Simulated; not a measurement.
# InKRb2F6, r2SCAN: a self-consistent calculation at fixed positions

Program: an electronic-structure code (development build), plane waves with its own PAW datasets. The cell is a slab in vacuum. It was generated, and needn't be a real material.

## Input

Lengths are in Å, energies in eV and positions fractional. Keys for the starting density, mixing and convergence are left out.

```yaml
crystal:
  lattice:
    - [6.443964, 0.0, 0.0]
    - [3.212663, 5.406994, 0.0]
    - [0.0, 0.0, 20.75531278]
  atoms:
    - { symbol: In, position: [0.981868, 0.955965, 0.4095337] }
    - { symbol: K, position: [0.300723, 0.281024, 0.52389337] }
    - { symbol: Rb, position: [0.637693, 0.616172, 0.46580432] }
    - { symbol: Rb, position: [0.022975, 0.934343, 0.58554606] }
    - { symbol: F, position: [0.148172, 0.09179, 0.45917899] }
    - { symbol: F, position: [0.532867, 0.458913, 0.59030509] }
    - { symbol: F, position: [0.540619, 0.896725, 0.5904663] }
    - { symbol: F, position: [0.134473, 0.645318, 0.45583922] }
    - { symbol: F, position: [0.700009, 0.074053, 0.45789278] }
    - { symbol: F, position: [0.986174, 0.448841, 0.5862233] }
kpoints:
  mp_grid: { grid: [3, 4, 1], shift: [0.0, 0.5, 0.0] }
magnetization:
  spin_polarized: false
scf:
  occupations: { method: fermi_dirac }
  lower_state_search: "off"
hamiltonian:
  pseudopotentials: { kind: paw }
  xc: r2scan
efield:
  axis: 3
  dipole_correction: true
basis:
  ecutwfc: 500
```

## Result

- Free energy: -18571.6922 eV per cell, -1857.1692 eV per atom (its zero depends on the PAW datasets)
- Energy extrapolated to zero smearing: -18571.4992 eV per cell
- Valence electrons: 82
- k-points at the start of the run: 6
- Spin: not polarised

Electrons near each atom are the smooth valence density's integral over a sphere (radii in Å: In 1.40, K 1.40, Rb 1.40, F 0.96). The spheres may overlap, only waves up to 11 Å⁻¹ are summed, and the values aren't ionic charges.

| Atom | Electrons |
|---|---|
| In 1 | 12.00 |
| K 2 | 8.03 |
| Rb 3 | 7.44 |
| Rb 4 | 7.43 |
| F 5 | 6.76 |
| F 6 | 6.55 |
| F 7 | 6.54 |
| F 8 | 6.76 |
| F 9 | 6.78 |
| F 10 | 6.60 |

Long-wave Fourier components of the smooth valence density, as its integral over the cell times exp(-iG·r), in electrons:

| h k l | d, Å | Re | Im |
|---|---|---|---|
| 0 0 1 | 20.755 | -73.6 | 2.87 |
| 0 0 2 | 10.378 | 51.5 | -3.67 |
| 0 0 3 | 6.918 | -23.1 | 1.05 |
| 1 0 0 | 5.540 | 10.5 | -1.89 |
| 1 1 0 | 5.532 | 6.74 | 4.22 |
| 0 1 0 | 5.407 | 9.73 | 1.76 |
| 1 0 1 | 5.353 | -8.59 | -4.55 |
| 1 0 -1 | 5.353 | -8.93 | 9.35 |
| 1 1 1 | 5.345 | -1.26 | -10.4 |
| 1 1 -1 | 5.345 | -8.72 | 2.58 |
| 0 1 1 | 5.232 | -6.47 | -8.08 |
| 0 1 -1 | 5.232 | -9.89 | 6.41 |
| 0 0 4 | 5.189 | -2.84 | 4.95 |
| 1 0 2 | 4.887 | 3.88 | 7.82 |

This state isn't known to be the ground state.
